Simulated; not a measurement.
# Y2O6Si2, Hartree-Fock: a self-consistent calculation at fixed positions

Program: an electronic-structure code (development build), plane waves with its own PAW datasets. The cell is a known structure type with other elements put in, at an estimated volume. It was generated, and needn't be a real material.

## Input

Lengths are in Å, energies in eV and positions fractional. Keys for the starting density, mixing and convergence are left out.

```yaml
crystal:
  lattice:
    - [6.420785, 0.0, 0.0]
    - [0.0, 5.154498, 0.0]
    - [-1.267581, 0.0, 4.013413]
  atoms:
    - { symbol: "Y", position: [0.7755, 0.25, 0.6209] }
    - { symbol: "Y", position: [0.2245, 0.75, 0.3791] }
    - { symbol: O, position: [0.376, 0.25, 0.311] }
    - { symbol: O, position: [0.624, 0.75, 0.689] }
    - { symbol: Si, position: [0.215, 0.25, 0.999] }
    - { symbol: Si, position: [0.785, 0.75, 0.001] }
    - { symbol: O, position: [0.179, 0.018, 0.845] }
    - { symbol: O, position: [0.821, 0.518, 0.155] }
    - { symbol: O, position: [0.821, 0.982, 0.155] }
    - { symbol: O, position: [0.179, 0.482, 0.845] }
kpoints:
  mp_grid: { grid: [2, 2, 3], shift: [0, 0, 0] }
magnetization:
  spin_polarized: false
scf:
  occupations: { method: fermi_dirac, width: 0.0706 }
hamiltonian:
  pseudopotentials: { kind: paw }
  xc: hf
basis:
  ecutwfc: 420
```

## Result

The hybrid ran on the mesh above. Its free energy and density were then corrected to a 3×4×5 mesh, by adding the change that a PBE run showed between the two meshes.

- Free energy: -12213.5863 eV per cell, -1221.3586 eV per atom (its zero depends on the PAW datasets)
- Valence electrons: 66
- k-points at the start of the run: 8
- Spin: not polarised

Electrons near each atom are the smooth valence density's integral over a sphere (radii in Å: Y 1.40, O 0.95, Si 1.40). The spheres may overlap, only waves up to 11 Å⁻¹ are summed, and the values aren't ionic charges.

| Atom | Electrons |
|---|---|
| Y 1 | 8.52 |
| Y 2 | 8.52 |
| O 3 | 6.10 |
| O 4 | 6.10 |
| Si 5 | 10.82 |
| Si 6 | 10.82 |
| O 7 | 6.18 |
| O 8 | 6.18 |
| O 9 | 6.18 |
| O 10 | 6.18 |

Long-wave Fourier components of the smooth valence density, as its integral over the cell times exp(-iG·r), in electrons:

| h k l | d, Å | Re | Im |
|---|---|---|---|
| 1 0 0 | 6.123 | 5.80 | 0.00 |
| 0 0 1 | 4.013 | 1.92 | 0.00 |
| 1 0 -1 | 3.945 | 7.42 | 0.00 |
| 1 1 0 | 3.943 | 0.09 | 0.00 |
| 1 -1 0 | 3.943 | -0.09 | 0.00 |
| 0 1 1 | 3.167 | 0.21 | 0.00 |
| 0 1 -1 | 3.167 | -0.21 | 0.00 |
| 1 1 -1 | 3.133 | -16.7 | 0.00 |
| 1 -1 -1 | 3.133 | 16.7 | 0.00 |
| 2 0 0 | 3.061 | -23.5 | 0.00 |
| 1 0 1 | 2.971 | 7.44 | 0.00 |
| 2 0 -1 | 2.890 | -19.1 | 0.00 |
| 2 1 0 | 2.632 | 9.19 | 0.00 |
| 2 -1 0 | 2.632 | -9.19 | 0.00 |

This state isn't known to be the ground state.
